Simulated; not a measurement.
# S4Rb3CsMn2, PBE: a self-consistent calculation at fixed positions

Program: an electronic-structure code (development build), plane waves with its own PAW datasets. The cell is a crystal's, with a point defect. It was generated, and needn't be a real material.

## Input

Lengths are in Å, energies in eV and positions fractional. Keys for the starting density, mixing and convergence are left out.

```yaml
crystal:
  lattice:
    - [0.004495, -0.026681, 6.166832]
    - [7.123766, 0.047289, 0.005083]
    - [3.603278, 6.657132, -3.108721]
  atoms:
    - { symbol: S, position: [0.877213, 0.315373, 0.785379] }
    - { symbol: S, position: [0.0961, 0.711032, 0.217491] }
    - { symbol: S, position: [0.607923, 0.096268, 0.202251] }
    - { symbol: S, position: [0.428402, 0.915234, 0.804824] }
    - { symbol: Rb, position: [0.117627, 0.160334, 0.332526] }
    - { symbol: Rb, position: [0.872261, 0.776053, 0.709463] }
    - { symbol: Rb, position: [0.346069, 0.505366, 0.69229] }
    - { symbol: Cs, position: [0.637472, 0.54608, 0.272416] }
    - { symbol: Mn, position: [0.242709, 0.985683, 0.991734] }
    - { symbol: Mn, position: [0.733556, 0.990949, 0.990147] }
kpoints:
  mp_grid: { grid: [3, 3, 3], shift: [0.5, 0.5, 0.0] }
magnetization:
  spin_polarized: false
scf:
  occupations: { method: fermi_dirac, width: 0.0304 }
  lower_state_search: "off"
hamiltonian:
  pseudopotentials: { kind: paw }
  xc: pbe
total_charge: 1
basis:
  ecutwfc: 420
```

## Result

- Free energy: -26889.5003 eV per cell, -2688.9500 eV per atom (its zero depends on the PAW datasets)
- Energy extrapolated to zero smearing: -26889.4666 eV per cell
- Valence electrons: 89
- k-points at the start of the run: 14
- Spin: not polarised

Electrons near each atom are the smooth valence density's integral over a sphere (radii in Å: S 1.32, Rb 1.40, Cs 1.40, Mn 1.40). The spheres may overlap, only waves up to 11 Å⁻¹ are summed, and the values aren't ionic charges.

| Atom | Electrons |
|---|---|
| S 1 | 5.17 |
| S 2 | 5.24 |
| S 3 | 5.18 |
| S 4 | 5.38 |
| Rb 5 | 7.46 |
| Rb 6 | 7.46 |
| Rb 7 | 7.46 |
| Cs 8 | 6.72 |
| Mn 9 | 14.07 |
| Mn 10 | 14.37 |

Long-wave Fourier components of the smooth valence density, as its integral over the cell times exp(-iG·r), in electrons:

| h k l | d, Å | Re | Im |
|---|---|---|---|
| 0 0 1 | 6.620 | 23.8 | 2.15 |
| 0 1 1 | 6.308 | 23.9 | 1.14 |
| 0 1 0 | 6.239 | 23.7 | 5.03 |
| 1 0 -1 | 5.608 | -3.51 | 3.05 |
| 1 0 0 | 5.572 | 0.44 | 1.05 |
| 1 1 0 | 4.666 | 0.26 | -0.63 |
| 1 -1 -1 | 4.659 | -3.96 | 1.03 |
| 1 -1 -2 | 3.837 | -0.92 | 0.66 |
| 1 1 1 | 3.818 | -4.79 | -1.53 |
| 1 1 -1 | 3.810 | 3.03 | 2.48 |
| 1 -1 0 | 3.783 | 1.57 | 0.02 |
| 0 1 2 | 3.774 | 32.4 | 5.21 |
| 0 1 -1 | 3.729 | 30.1 | 4.01 |
| 1 0 -2 | 3.603 | -2.44 | -4.48 |

This state isn't known to be the ground state.
